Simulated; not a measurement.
# Ge7Se6Pt3, r2SCAN: a self-consistent calculation at fixed positions

Program: an electronic-structure code (development build), plane waves with its own PAW datasets. The system is an isolated atom, molecule or cluster in a periodic box.

## Input

Lengths are in Å, energies in eV and positions fractional. Keys for the starting density, mixing and convergence are left out.

```yaml
crystal:
  lattice:
    - [15.364497, 0.0, 0.0]
    - [0.0, 14.546727, 0.0]
    - [0.0, 0.0, 15.219254]
  atoms:
    - { symbol: Ge, position: [0.705252619, 0.602087765, 0.455692997] }
    - { symbol: Se, position: [0.486033211, 0.674692157, 0.474353428] }
    - { symbol: Se, position: [0.560974952, 0.585482974, 0.297560274] }
    - { symbol: Ge, position: [0.521234338, 0.517220055, 0.518371372] }
    - { symbol: Ge, position: [0.457405685, 0.311317128, 0.472162434] }
    - { symbol: Pt, position: [0.376231202, 0.450159044, 0.509920955] }
    - { symbol: Se, position: [0.37562523, 0.500262432, 0.356036024] }
    - { symbol: Se, position: [0.294747381, 0.586761354, 0.535227545] }
    - { symbol: Ge, position: [0.631617096, 0.688682872, 0.640596726] }
    - { symbol: Ge, position: [0.379467879, 0.391240835, 0.659346959] }
    - { symbol: Ge, position: [0.446219021, 0.605327874, 0.702439726] }
    - { symbol: Pt, position: [0.583131647, 0.529306314, 0.664871164] }
    - { symbol: Se, position: [0.529966182, 0.377746453, 0.689412713] }
    - { symbol: Pt, position: [0.620134278, 0.476066776, 0.400434794] }
    - { symbol: Se, position: [0.535316565, 0.350648894, 0.341180742] }
    - { symbol: Ge, position: [0.678039381, 0.367756878, 0.508591266] }
kpoints:
  mp_grid: { grid: [1, 1, 1], shift: [0.0, 0.0, 0.0] }
magnetization:
  spin_polarized: false
scf:
  occupations: { method: gaussian, width: 0.17 }
  lower_state_search: "off"
hamiltonian:
  pseudopotentials: { kind: paw }
  xc: r2scan
basis:
  ecutwfc: 500
```

## Result

- Free energy: -100588.4237 eV per cell, -6286.7765 eV per atom (its zero depends on the PAW datasets)
- Energy extrapolated to zero smearing: -100588.2432 eV per cell
- Valence electrons: 248
- k-points at the start of the run: 1
- Spin: not polarised

Electrons near each atom are the smooth valence density's integral over a sphere (radii in Å: Ge 1.40, Se 1.40, Pt 1.40). The spheres may overlap, only waves up to 11 Å⁻¹ are summed, and the values aren't ionic charges.

| Atom | Electrons |
|---|---|
| Ge 1 | 12.56 |
| Se 2 | 14.76 |
| Se 3 | 14.83 |
| Ge 4 | 13.16 |
| Ge 5 | 12.76 |
| Pt 6 | 17.28 |
| Se 7 | 14.78 |
| Se 8 | 14.84 |
| Ge 9 | 12.54 |
| Ge 10 | 12.80 |
| Ge 11 | 12.48 |
| Pt 12 | 17.17 |
| Se 13 | 15.11 |
| Pt 14 | 17.31 |
| Se 15 | 15.04 |
| Ge 16 | 12.52 |

Long-wave Fourier components of the smooth valence density, as its integral over the cell times exp(-iG·r), in electrons:

| h k l | d, Å | Re | Im |
|---|---|---|---|
| 1 0 0 | 15.364 | -186 | 12.9 |
| 0 0 1 | 15.219 | -174 | 12.1 |
| 0 1 0 | 14.547 | -187 | 1.11 |
| 1 0 1 | 10.813 | 131 | -16.3 |
| 1 0 -1 | 10.813 | 118 | 3.10 |
| 1 1 0 | 10.563 | 131 | -0.26 |
| 1 -1 0 | 10.563 | 146 | -10.3 |
| 0 1 1 | 10.516 | 124 | -6.20 |
| 0 1 -1 | 10.516 | 137 | 5.97 |
| 1 1 1 | 8.678 | -90.4 | -1.37 |
| 1 1 -1 | 8.678 | -85.8 | -4.51 |
| 1 -1 1 | 8.678 | -106 | 17.6 |
| 1 -1 -1 | 8.678 | -82.0 | -4.98 |
| 2 0 0 | 7.682 | 64.4 | -17.1 |

This state isn't known to be the ground state.
